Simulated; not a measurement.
# SO4Zn, r2SCAN: a self-consistent calculation at fixed positions

Program: an electronic-structure code (development build), plane waves with its own PAW datasets. The cell matches entry 1539120 of the Crystallography Open Database, at 0.989 times its volume per atom.

## Input

Lengths are in Å, energies in eV and positions fractional. Keys for the starting density, mixing and convergence are left out.

```yaml
crystal:
  lattice:
    - [0.0, 3.574892, 3.574892]
    - [3.574892, 0.0, 3.574892]
    - [3.574892, 3.574892, 0.0]
  atoms:
    - { symbol: S, position: [0.0, 0.0, 0.0] }
    - { symbol: O, position: [0.88, 0.88, 0.88] }
    - { symbol: O, position: [0.88, 0.88, 0.36] }
    - { symbol: O, position: [0.36, 0.88, 0.88] }
    - { symbol: O, position: [0.88, 0.36, 0.88] }
    - { symbol: Zn, position: [0.75, 0.75, 0.75] }
kpoints:
  mp_grid: { grid: [4, 4, 4], shift: [0.0, 0.0, 0.0] }
magnetization:
  spin_polarized: false
scf:
  occupations: { method: fermi_dirac }
  lower_state_search: "off"
hamiltonian:
  pseudopotentials: { kind: paw }
  xc: r2scan
basis:
  ecutwfc: 500
```

## Result

- Free energy: -6499.8243 eV per cell, -1083.3040 eV per atom (its zero depends on the PAW datasets)
- Energy extrapolated to zero smearing: -6499.8243 eV per cell
- Valence electrons: 42
- k-points at the start of the run: 8
- Spin: not polarised

Electrons near each atom are the smooth valence density's integral over a sphere (radii in Å: S 1.32, O 0.95, Zn 1.40). The spheres may overlap, only waves up to 11 Å⁻¹ are summed, and the values aren't ionic charges.

| Atom | Electrons |
|---|---|
| S 1 | 9.98 |
| O 2 | 6.17 |
| O 3 | 6.17 |
| O 4 | 6.17 |
| O 5 | 6.17 |
| Zn 6 | 15.59 |

Long-wave Fourier components of the smooth valence density, as the integral over the cell of the density times exp(-iG·r), in electrons:

| h k l | d, Å | Re | Im |
|---|---|---|---|
| 0 0 1 | 4.128 | 11.5 | 16.3 |
| 0 1 0 | 4.128 | 11.5 | 16.3 |
| 1 0 0 | 4.128 | 11.5 | 16.3 |
| 1 1 1 | 4.128 | 11.5 | -16.3 |
| 0 1 1 | 3.575 | -4.96 | 0.00 |
| 1 0 1 | 3.575 | -4.96 | 0.00 |
| 1 1 0 | 3.575 | -4.96 | 0.00 |
| 0 1 -1 | 2.528 | 9.14 | 0.00 |
| 1 0 -1 | 2.528 | 9.14 | 0.00 |
| 1 1 2 | 2.528 | 9.14 | 0.00 |
| 1 2 1 | 2.528 | 9.14 | 0.00 |
| 1 -1 0 | 2.528 | 9.14 | 0.00 |
| 2 1 1 | 2.528 | 9.14 | 0.00 |
| 0 1 2 | 2.156 | -3.62 | -1.92 |

This state isn't known to be the ground state.
